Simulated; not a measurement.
# Pb2IAs2, PBE: a self-consistent calculation at fixed positions

Program: an electronic-structure code (development build), plane waves with its own PAW datasets. The system is an isolated atom, molecule or cluster in a periodic box.

## Input

Lengths are in Å, energies in eV and positions fractional. Keys for the starting density, mixing and convergence are left out.

```yaml
crystal:
  lattice:
    - [17.014384, 0.0, 0.0]
    - [0.0, 17.014384, 0.0]
    - [0.0, 0.0, 17.014384]
  atoms:
    - { symbol: Pb, position: [0.5, 0.5, 0.5] }
    - { symbol: I, position: [0.589888955, 0.417844267, 0.589825059] }
    - { symbol: As, position: [0.467618084, 0.429967719, 0.365324877] }
    - { symbol: As, position: [0.557748949, 0.644922541, 0.518406433] }
    - { symbol: Pb, position: [0.525367033, 0.714954821, 0.38373131] }
kpoints:
  mp_grid: { grid: [1, 1, 1], shift: [0.0, 0.0, 0.0] }
magnetization:
  spin_polarized: false
scf:
  occupations: { method: fermi_dirac, width: 0.0598 }
  lower_state_search: "off"
hamiltonian:
  pseudopotentials: { kind: paw }
  xc: pbe
total_charge: 1
basis:
  ecutwfc: 420
```

## Result

- Free energy: -41027.7384 eV per cell, -8205.5477 eV per atom (its zero depends on the PAW datasets)
- Energy extrapolated to zero smearing: -41027.6554 eV per cell
- Valence electrons: 74
- k-points at the start of the run: 1
- Spin: not polarised

Electrons near each atom are the smooth valence density's integral over a sphere (radii in Å: Pb 1.40, I 1.40, As 1.40). The spheres may overlap, only waves up to 11 Å⁻¹ are summed, and the values aren't ionic charges.

| Atom | Electrons |
|---|---|
| Pb 1 | 12.09 |
| I 2 | 15.10 |
| As 3 | 13.56 |
| As 4 | 13.82 |
| Pb 5 | 11.85 |

Long-wave Fourier components of the smooth valence density, as its integral over the cell times exp(-iG·r), in electrons:

| h k l | d, Å | Re | Im |
|---|---|---|---|
| 0 0 1 | 17.014 | -61.7 | -9.16 |
| 0 1 0 | 17.014 | -53.1 | 10.1 |
| 1 0 0 | 17.014 | -68.6 | 13.3 |
| 0 1 1 | 12.031 | 51.6 | -6.87 |
| 0 1 -1 | 12.031 | 38.0 | -13.0 |
| 1 0 1 | 12.031 | 51.1 | -2.00 |
| 1 0 -1 | 12.031 | 63.2 | -22.2 |
| 1 1 0 | 12.031 | 46.0 | -19.0 |
| 1 -1 0 | 12.031 | 52.1 | 1.77 |
| 1 1 1 | 9.823 | -38.8 | 18.1 |
| 1 1 -1 | 9.823 | -38.6 | 18.1 |
| 1 -1 1 | 9.823 | -32.1 | -9.98 |
| 1 -1 -1 | 9.823 | -56.1 | 6.04 |
| 0 0 2 | 8.507 | 32.8 | 8.81 |

This state isn't known to be the ground state.
